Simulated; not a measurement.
# S4Ge4, r2SCAN: a self-consistent calculation at fixed positions

Program: an electronic-structure code (development build), plane waves with its own PAW datasets. The cell is a known structure type with other elements put in, at an estimated volume. It was generated, and needn't be a real material.

## Input

Lengths are in Å, energies in eV and positions fractional. Keys for the starting density, mixing and convergence are left out.

```yaml
crystal:
  lattice:
    - [10.465111, 0.0, 0.0]
    - [0.0, 3.705246, 0.0]
    - [0.0, 0.0, 4.246132]
  atoms:
    - { symbol: S, position: [0.1465, 0.75, 0.4976] }
    - { symbol: S, position: [0.3535, 0.25, 0.9976] }
    - { symbol: S, position: [0.6465, 0.75, 0.0024] }
    - { symbol: S, position: [0.8535, 0.25, 0.5024] }
    - { symbol: Ge, position: [0.37899, 0.75, 0.6113] }
    - { symbol: Ge, position: [0.12101, 0.25, 0.1113] }
    - { symbol: Ge, position: [0.87899, 0.75, 0.8887] }
    - { symbol: Ge, position: [0.62101, 0.25, 0.3887] }
kpoints:
  mp_grid: { grid: [2, 5, 4], shift: [0.0, 0.5, 0.5] }
magnetization:
  spin_polarized: false
scf:
  occupations: { method: fermi_dirac }
  lower_state_search: "off"
hamiltonian:
  pseudopotentials: { kind: paw }
  xc: r2scan
basis:
  ecutwfc: 500
```

## Result

- Free energy: -20836.7137 eV per cell, -2604.5892 eV per atom (its zero depends on the PAW datasets)
- Energy extrapolated to zero smearing: -20836.7136 eV per cell
- Valence electrons: 80
- k-points at the start of the run: 12
- Spin: not polarised

Electrons near each atom are the smooth valence density's integral over a sphere (radii in Å: S 1.32, Ge 1.40). The spheres may overlap, only waves up to 11 Å⁻¹ are summed, and the values aren't ionic charges.

| Atom | Electrons |
|---|---|
| S 1 | 5.35 |
| S 2 | 5.35 |
| S 3 | 5.35 |
| S 4 | 5.35 |
| Ge 5 | 12.68 |
| Ge 6 | 12.68 |
| Ge 7 | 12.68 |
| Ge 8 | 12.68 |

Long-wave Fourier components of the smooth valence density, as its integral over the cell times exp(-iG·r), in electrons:

| h k l | d, Å | Re | Im |
|---|---|---|---|
| 2 0 0 | 5.233 | -2.34 | 0.00 |
| 1 0 1 | 3.935 | 15.3 | 0.00 |
| 1 0 -1 | 3.935 | 15.3 | 0.00 |
| 2 0 1 | 3.297 | -26.0 | 0.00 |
| 2 0 -1 | 3.297 | 26.0 | 0.00 |
| 2 1 0 | 3.024 | -28.2 | 0.00 |
| 2 -1 0 | 3.024 | 28.2 | 0.00 |
| 0 1 1 | 2.792 | -23.4 | 0.00 |
| 0 1 -1 | 2.792 | 23.4 | 0.00 |
| 1 1 1 | 2.697 | -25.9 | 0.00 |
| 1 1 -1 | 2.697 | -25.9 | 0.00 |
| 1 -1 1 | 2.697 | 25.9 | 0.00 |
| 1 -1 -1 | 2.697 | 25.9 | 0.00 |
| 3 0 1 | 2.695 | -9.87 | 0.00 |

This state isn't known to be the ground state.
